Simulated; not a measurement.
# Rb4Mo2Na2F11, PBE: a self-consistent calculation at fixed positions

Program: an electronic-structure code (development build), plane waves with its own PAW datasets. The cell is a crystal's, with a point defect. It was generated, and needn't be a real material.

## Input

Lengths are in Å, energies in eV and positions fractional. Keys for the starting density, mixing and convergence are left out.

```yaml
crystal:
  lattice:
    - [-4.135361, 8.373834, 4.008556]
    - [4.417045, 0.02538, 4.239479]
    - [4.399622, 4.297646, 0.042803]
  atoms:
    - { symbol: Rb, position: [0.131275, 0.358103, 0.263956], spin: 0.0 }
    - { symbol: Rb, position: [0.629249, 0.861599, 0.233183], spin: 0.0 }
    - { symbol: Rb, position: [0.376909, 0.140738, 0.776636], spin: 0.0 }
    - { symbol: Rb, position: [0.877789, 0.62297, 0.770199], spin: 0.0 }
    - { symbol: Mo, position: [0.995338, 0.000375, 0.993671], spin: 2.0 }
    - { symbol: Mo, position: [0.510965, 0.495235, 0.007868], spin: -2.0 }
    - { symbol: Na, position: [0.244421, 0.788569, 0.462196], spin: 0.0 }
    - { symbol: Na, position: [0.772456, 0.232744, 0.524401], spin: 0.0 }
    - { symbol: F, position: [0.374412, 0.671782, 0.222892], spin: 0.0 }
    - { symbol: F, position: [0.881057, 0.103415, 0.231651], spin: 0.0 }
    - { symbol: F, position: [0.112149, 0.875596, 0.253846], spin: 0.0 }
    - { symbol: F, position: [0.630351, 0.401471, 0.207041], spin: 0.0 }
    - { symbol: F, position: [0.123125, 0.882412, 0.761116], spin: 0.0 }
    - { symbol: F, position: [0.635037, 0.363569, 0.750106], spin: 0.0 }
    - { symbol: F, position: [0.376857, 0.586841, 0.75668], spin: 0.0 }
    - { symbol: F, position: [0.110702, 0.337978, 0.800131], spin: 0.0 }
    - { symbol: F, position: [0.611665, 0.866398, 0.772012], spin: 0.0 }
    - { symbol: F, position: [0.381101, 0.163839, 0.215321], spin: 0.0 }
    - { symbol: F, position: [0.882237, 0.655068, 0.232058], spin: 0.0 }
kpoints:
  mp_grid: { grid: [2, 4, 4], shift: [0.0, 0.5, 0.0] }
magnetization:
  spin_polarized: true
scf:
  occupations: { method: fermi_dirac }
hamiltonian:
  pseudopotentials: { kind: paw }
  xc: pbe
basis:
  ecutwfc: 420
```

## Result

- Free energy: -34860.4051 eV per cell, -1834.7582 eV per atom (its zero depends on the PAW datasets)
- Energy extrapolated to zero smearing: -34860.3939 eV per cell
- Valence electrons: 159
- k-points at the start of the run: 16
- Spin: collinear
- Total spin moment of the cell: about 0.9 μB

Electrons near each atom are the smooth valence density's integral over a sphere (radii in Å: Rb 1.40, Mo 1.40, Na 1.40, F 0.96). The spheres may overlap, only waves up to 11 Å⁻¹ are summed, and the values aren't ionic charges. The spin moments are the program's own, from other spheres that don't overlap.

| Atom | Electrons | Spin moment, μB |
|---|---|---|
| Rb 1 | 7.47 | 0.01 |
| Rb 2 | 7.48 | 0.01 |
| Rb 3 | 7.49 | 0.00 |
| Rb 4 | 7.48 | 0.02 |
| Mo 5 | 13.17 | 1.52 |
| Mo 6 | 13.01 | -1.36 |
| Na 7 | 8.71 | 0.00 |
| Na 8 | 8.44 | 0.01 |
| F 9 | 6.69 | -0.01 |
| F 10 | 6.75 | 0.05 |
| F 11 | 6.74 | 0.07 |
| F 12 | 6.79 | -0.09 |
| F 13 | 6.73 | 0.05 |
| F 14 | 6.70 | -0.01 |
| F 15 | 6.70 | -0.03 |
| F 16 | 6.78 | 0.08 |
| F 17 | 6.75 | -0.06 |
| F 18 | 6.78 | -0.07 |
| F 19 | 6.79 | 0.07 |

Long-wave Fourier components of the smooth valence density, as its integral over the cell times exp(-iG·r), in electrons:

| h k l | d, Å | Re | Im |
|---|---|---|---|
| 1 0 0 | 9.527 | -2.19 | -3.08 |
| 0 1 1 | 5.286 | 0.56 | -6.46 |
| 1 0 1 | 5.157 | -2.19 | -3.09 |
| 0 1 0 | 5.104 | -0.53 | 3.53 |
| 1 1 1 | 4.976 | 4.66 | -5.16 |
| 1 -1 0 | 4.941 | 13.3 | -7.65 |
| 0 0 1 | 4.912 | 17.5 | -6.92 |
| 2 0 0 | 4.763 | 9.37 | -5.22 |
| 1 -1 -1 | 4.334 | 30.8 | 0.35 |
| 2 0 1 | 4.234 | 41.7 | 0.04 |
| 1 1 0 | 4.158 | 30.5 | -2.28 |
| 2 -1 0 | 3.905 | 1.90 | -3.81 |
| 2 1 1 | 3.863 | 5.91 | -0.01 |
| 1 0 -1 | 3.854 | -4.09 | 5.10 |

This state isn't known to be the ground state.
